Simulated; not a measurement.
# O6C3H3, PBEsol: a self-consistent calculation at fixed positions

Program: an electronic-structure code (development build), plane waves with its own PAW datasets. The cell is a crystal's, with a point defect. It was generated, and needn't be a real material.

## Input

Lengths are in Å, energies in eV and positions fractional. Keys for the starting density, mixing and convergence are left out.

```yaml
crystal:
  lattice:
    - [0.043766, 0.034735, 4.19157]
    - [-5.409025, 3.099111, 1.366285]
    - [0.016642, -6.15993, 1.344941]
  atoms:
    - { symbol: O, position: [0.367545, 0.988746, 0.39608] }
    - { symbol: O, position: [0.761892, 0.613794, 0.622467] }
    - { symbol: O, position: [0.335237, 0.388481, 0.003974] }
    - { symbol: O, position: [0.100205, 0.969951, 0.727444] }
    - { symbol: O, position: [0.778283, 0.262337, 0.258497] }
    - { symbol: O, position: [0.058049, 0.759913, 0.020992] }
    - { symbol: C, position: [0.058477, 0.009935, 0.551619] }
    - { symbol: C, position: [0.612613, 0.469026, 0.492264] }
    - { symbol: C, position: [0.09076, 0.535261, 0.998344] }
    - { symbol: H, position: [0.88523, 0.009732, 0.496304] }
    - { symbol: H, position: [0.357226, 0.515384, 0.514211] }
    - { symbol: H, position: [0.890321, 0.453447, 0.984965] }
kpoints:
  mp_grid: { grid: [5, 4, 4], shift: [0.5, 0.0, 0.0] }
magnetization:
  spin_polarized: false
scf:
  occupations: { method: fermi_dirac, width: 0.1263 }
  lower_state_search: "off"
hamiltonian:
  pseudopotentials: { kind: paw }
  xc: pbesol
basis:
  ecutwfc: 420
```

## Result

- Free energy: -4137.8927 eV per cell, -344.8244 eV per atom (its zero depends on the PAW datasets)
- Energy extrapolated to zero smearing: -4137.6356 eV per cell
- Valence electrons: 51
- k-points at the start of the run: 42
- Spin: not polarised

Electrons near each atom are the smooth valence density's integral over a sphere (radii in Å: O 0.95, C 1.06, H 0.66). The spheres may overlap, only waves up to 11 Å⁻¹ are summed, and the values aren't ionic charges.

| Atom | Electrons |
|---|---|
| O 1 | 5.55 |
| O 2 | 5.69 |
| O 3 | 5.79 |
| O 4 | 5.72 |
| O 5 | 5.56 |
| O 6 | 5.60 |
| C 7 | 5.24 |
| C 8 | 4.98 |
| C 9 | 5.23 |
| H 10 | 1.20 |
| H 11 | 0.94 |
| H 12 | 0.84 |

Long-wave Fourier components of the smooth valence density, as its integral over the cell times exp(-iG·r), in electrons:

| h k l | d, Å | Re | Im |
|---|---|---|---|
| 0 1 0 | 5.422 | -1.23 | 1.19 |
| 0 1 -1 | 5.365 | -1.52 | -0.17 |
| 0 0 1 | 5.361 | -2.15 | 0.58 |
| 1 0 0 | 3.863 | 7.23 | -3.05 |
| 1 1 0 | 3.811 | 7.29 | -1.44 |
| 1 0 1 | 3.794 | 8.20 | -2.47 |
| 1 -1 1 | 3.137 | 0.36 | 16.3 |
| 1 1 -1 | 3.133 | -3.71 | 16.4 |
| 0 2 -1 | 3.120 | -13.7 | -1.08 |
| 0 1 1 | 3.118 | -14.2 | 0.41 |
| 0 1 -2 | 3.085 | -13.3 | -0.06 |
| 1 1 1 | 3.080 | -0.28 | 15.1 |
| 1 -1 0 | 2.740 | 2.45 | -11.8 |
| 1 0 -1 | 2.730 | 3.08 | -11.1 |

This state isn't known to be the ground state.
